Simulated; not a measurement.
# Ag6Te4Rb2, PBE: a self-consistent calculation at fixed positions

Program: an electronic-structure code (development build), plane waves with its own PAW datasets. The cell is a slab in vacuum. It was generated, and needn't be a real material.

## Input

Lengths are in Å, energies in eV and positions fractional. Keys for the starting density, mixing and convergence are left out.

```yaml
crystal:
  lattice:
    - [8.981371, 0.0, 0.0]
    - [3.507585, 8.595362, 0.0]
    - [0.0, 0.0, 13.98863]
  atoms:
    - { symbol: Ag, position: [0.318038, 0.56739, 0.157139] }
    - { symbol: Ag, position: [0.612732, 0.443141, 0.011361] }
    - { symbol: Te, position: [0.004693, 0.779199, 0.083198] }
    - { symbol: Te, position: [0.919761, 0.234831, 0.067597] }
    - { symbol: Te, position: [0.230821, 0.362419, 0.304185] }
    - { symbol: Te, position: [0.518296, 0.724718, 0.160014] }
    - { symbol: Ag, position: [0.99174, 0.627291, 0.243162] }
    - { symbol: Ag, position: [0.765345, 0.433556, 0.210562] }
    - { symbol: Rb, position: [0.111312, 0.013494, 0.287158] }
    - { symbol: Rb, position: [0.641979, 0.086742, 0.19885] }
    - { symbol: Ag, position: [0.130469, 0.393748, 0.102041] }
    - { symbol: Ag, position: [0.787231, 0.618978, 0.059988] }
kpoints:
  mp_grid: { grid: [2, 2, 1], shift: [0.5, 0.0, 0.0] }
magnetization:
  spin_polarized: false
scf:
  occupations: { method: fermi_dirac }
  lower_state_search: "off"
hamiltonian:
  pseudopotentials: { kind: paw }
  xc: pbe
basis:
  ecutwfc: 420
```

## Result

- Free energy: -79998.2049 eV per cell, -6666.5171 eV per atom (its zero depends on the PAW datasets)
- Energy extrapolated to zero smearing: -79998.1947 eV per cell
- Valence electrons: 196
- k-points at the start of the run: 2
- Spin: not polarised

Electrons near each atom are the smooth valence density's integral over a sphere (radii in Å: Ag 1.40, Te 1.40, Rb 1.40). The spheres may overlap, only waves up to 11 Å⁻¹ are summed, and the values aren't ionic charges.

| Atom | Electrons |
|---|---|
| Ag 1 | 17.98 |
| Ag 2 | 17.90 |
| Te 3 | 14.08 |
| Te 4 | 14.07 |
| Te 5 | 14.06 |
| Te 6 | 14.12 |
| Ag 7 | 18.04 |
| Ag 8 | 17.99 |
| Rb 9 | 7.43 |
| Rb 10 | 7.44 |
| Ag 11 | 17.94 |
| Ag 12 | 18.05 |

Long-wave Fourier components of the smooth valence density, as its integral over the cell times exp(-iG·r), in electrons:

| h k l | d, Å | Re | Im |
|---|---|---|---|
| 0 0 1 | 13.989 | 98.0 | -130 |
| 0 1 0 | 8.595 | -82.9 | 6.29 |
| 1 0 0 | 8.316 | 30.9 | 13.0 |
| 1 1 0 | 7.576 | -5.65 | -8.40 |
| 0 1 1 | 7.323 | -39.1 | 59.7 |
| 0 1 -1 | 7.323 | -54.4 | -42.5 |
| 1 0 1 | 7.148 | 5.59 | 3.42 |
| 1 0 -1 | 7.148 | 15.2 | 50.9 |
| 0 0 2 | 6.994 | -18.0 | -85.4 |
| 1 1 1 | 6.662 | 12.3 | -2.77 |
| 1 1 -1 | 6.662 | 7.56 | -28.1 |
| 0 1 2 | 5.425 | 21.1 | 32.3 |
| 0 1 -2 | 5.425 | -17.1 | -43.4 |
| 1 0 2 | 5.353 | 10.4 | 12.9 |

This state isn't known to be the ground state.
